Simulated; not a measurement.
# Pb6U2, PBE +U: a self-consistent calculation at fixed positions

Program: an electronic-structure code (development build), plane waves with its own PAW datasets. The cell matches entry 1538056 of the Crystallography Open Database, at 1.000 times its volume per atom.

## Input

Lengths are in Å, energies in eV and positions fractional. Keys for the starting density, mixing and convergence are left out.

```yaml
crystal:
  lattice:
    - [4.78282378, 0.0, 0.0]
    - [0.0, 9.56564757, 0.0]
    - [0.0, 0.0, 4.78282378]
  atoms:
    - { symbol: Pb, position: [0.0, 0.25, 0.5] }
    - { symbol: Pb, position: [0.0, 0.75, 0.5] }
    - { symbol: Pb, position: [0.5, 0.0, 0.5] }
    - { symbol: Pb, position: [0.5, 0.5, 0.5] }
    - { symbol: Pb, position: [0.5, 0.25, 0.0] }
    - { symbol: Pb, position: [0.5, 0.75, 0.0] }
    - { symbol: U, position: [0.0, 0.0, 0.0], spin: 2.0 }
    - { symbol: U, position: [0.0, 0.5, 0.0], spin: -2.0 }
kpoints:
  mp_grid: { grid: [4, 2, 4], shift: [0.5, 0.5, 0.5] }
magnetization:
  spin_polarized: true
scf:
  occupations: { method: fermi_dirac }
hamiltonian:
  pseudopotentials: { kind: paw }
  xc: pbe
  hubbard:
    projectors: all-electron-ortho-atomic
    sites: [{ species: U, l: f, u_eff: 2.71 }]
basis:
  ecutwfc: 420
```

## Result

- Free energy: -99616.8568 eV per cell, -12452.1071 eV per atom (its zero depends on the PAW datasets)
- Energy extrapolated to zero smearing: -99616.7706 eV per cell
- Valence electrons: 112
- k-points at the start of the run: 16 (the crystal's symmetry wasn't imposed)
- Spin: collinear
- Total spin moment of the cell: about 0.0 μB

Electrons near each atom are the smooth valence density's integral over a sphere (radii in Å: Pb 1.40, U 1.40). The spheres may overlap, only waves up to 11 Å⁻¹ are summed, and the values aren't ionic charges. The spin moments are the program's own, from other spheres that don't overlap.

| Atom | Electrons | Spin moment, μB |
|---|---|---|
| Pb 1 | 12.12 | 0.00 |
| Pb 2 | 12.12 | 0.00 |
| Pb 3 | 12.12 | -0.02 |
| Pb 4 | 12.12 | 0.02 |
| Pb 5 | 12.11 | 0.00 |
| Pb 6 | 12.11 | 0.00 |
| U 7 | 10.93 | 2.84 |
| U 8 | 10.93 | -2.84 |

Long-wave Fourier components of the smooth valence density, as the integral over the cell of the density times exp(-iG·r), in electrons:

| h k l | d, Å | Re | Im |
|---|---|---|---|
| 0 2 0 | 4.783 | -2.49 | 0.00 |
| 0 0 1 | 4.783 | -2.50 | 0.00 |
| 1 0 0 | 4.783 | -2.50 | 0.00 |
| 0 2 1 | 3.382 | -3.74 | 0.00 |
| 0 2 -1 | 3.382 | -3.74 | 0.00 |
| 1 2 0 | 3.382 | -3.74 | 0.00 |
| 1 -2 0 | 3.382 | -3.74 | 0.00 |
| 1 0 1 | 3.382 | -3.74 | 0.00 |
| 1 0 -1 | 3.382 | -3.74 | 0.00 |
| 1 2 1 | 2.761 | 50.5 | 0.00 |
| 1 2 -1 | 2.761 | 50.5 | 0.00 |
| 1 -2 1 | 2.761 | 50.5 | 0.00 |
| 1 -2 -1 | 2.761 | 50.5 | 0.00 |
| 0 4 0 | 2.391 | 41.0 | 0.00 |

This state isn't known to be the ground state. An open f shell has many self-consistent states, and a run often ends in a higher one.
